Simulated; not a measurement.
# Mn2Ge4, r2SCAN: a self-consistent calculation at fixed positions

Program: an electronic-structure code (development build), plane waves with its own PAW datasets. The cell is a slab in vacuum. It was generated, and needn't be a real material.

## Input

Lengths are in Å, energies in eV and positions fractional. Keys for the starting density, mixing and convergence are left out.

```yaml
crystal:
  lattice:
    - [4.974609, 0.0, 0.0]
    - [-2.481431, 4.312406, 0.0]
    - [0.0, 0.0, 11.31539]
  atoms:
    - { symbol: Mn, position: [0.042084, 0.006275, 0.119237] }
    - { symbol: Mn, position: [0.526769, 0.60383, 0.123228] }
    - { symbol: Ge, position: [0.570102, 0.110819, 0.08373] }
    - { symbol: Ge, position: [0.746004, 0.878097, 0.315141] }
    - { symbol: Ge, position: [0.111056, 0.628002, 0.206696] }
    - { symbol: Ge, position: [0.392296, 0.255225, 0.311056] }
kpoints:
  mp_grid: { grid: [4, 4, 1], shift: [0.0, 0.0, 0.0] }
magnetization:
  spin_polarized: false
scf:
  occupations: { method: fermi_dirac }
  lower_state_search: "off"
hamiltonian:
  pseudopotentials: { kind: paw }
  xc: r2scan
basis:
  ecutwfc: 500
```

## Result

- Free energy: -25013.5187 eV per cell, -4168.9198 eV per atom (its zero depends on the PAW datasets)
- Energy extrapolated to zero smearing: -25013.3875 eV per cell
- Valence electrons: 86
- k-points at the start of the run: 10
- Spin: not polarised

Electrons near each atom are the smooth valence density's integral over a sphere (radii in Å: Mn 1.40, Ge 1.40). The spheres may overlap, only waves up to 11 Å⁻¹ are summed, and the values aren't ionic charges.

| Atom | Electrons |
|---|---|
| Mn 1 | 14.72 |
| Mn 2 | 14.77 |
| Ge 3 | 12.96 |
| Ge 4 | 12.81 |
| Ge 5 | 13.05 |
| Ge 6 | 12.74 |

Long-wave Fourier components of the smooth valence density, as its integral over the cell times exp(-iG·r), in electrons:

| h k l | d, Å | Re | Im |
|---|---|---|---|
| 0 0 1 | 11.315 | 25.9 | -64.9 |
| 0 0 2 | 5.658 | -20.5 | -26.3 |
| 0 1 0 | 4.312 | 11.2 | 4.51 |
| 1 0 0 | 4.312 | -11.0 | 0.65 |
| 1 -1 0 | 4.307 | 15.7 | -1.35 |
| 0 1 1 | 4.030 | 9.96 | -3.37 |
| 0 1 -1 | 4.030 | -1.56 | 7.43 |
| 1 0 1 | 4.029 | -4.51 | 4.99 |
| 1 0 -1 | 4.029 | -1.52 | -6.04 |
| 1 -1 1 | 4.025 | -2.48 | -13.9 |
| 1 -1 -1 | 4.025 | -0.98 | 12.2 |
| 0 0 3 | 3.772 | -3.61 | -13.1 |
| 0 1 2 | 3.430 | 12.3 | -7.34 |
| 0 1 -2 | 3.430 | -0.67 | -6.78 |

This state isn't known to be the ground state.
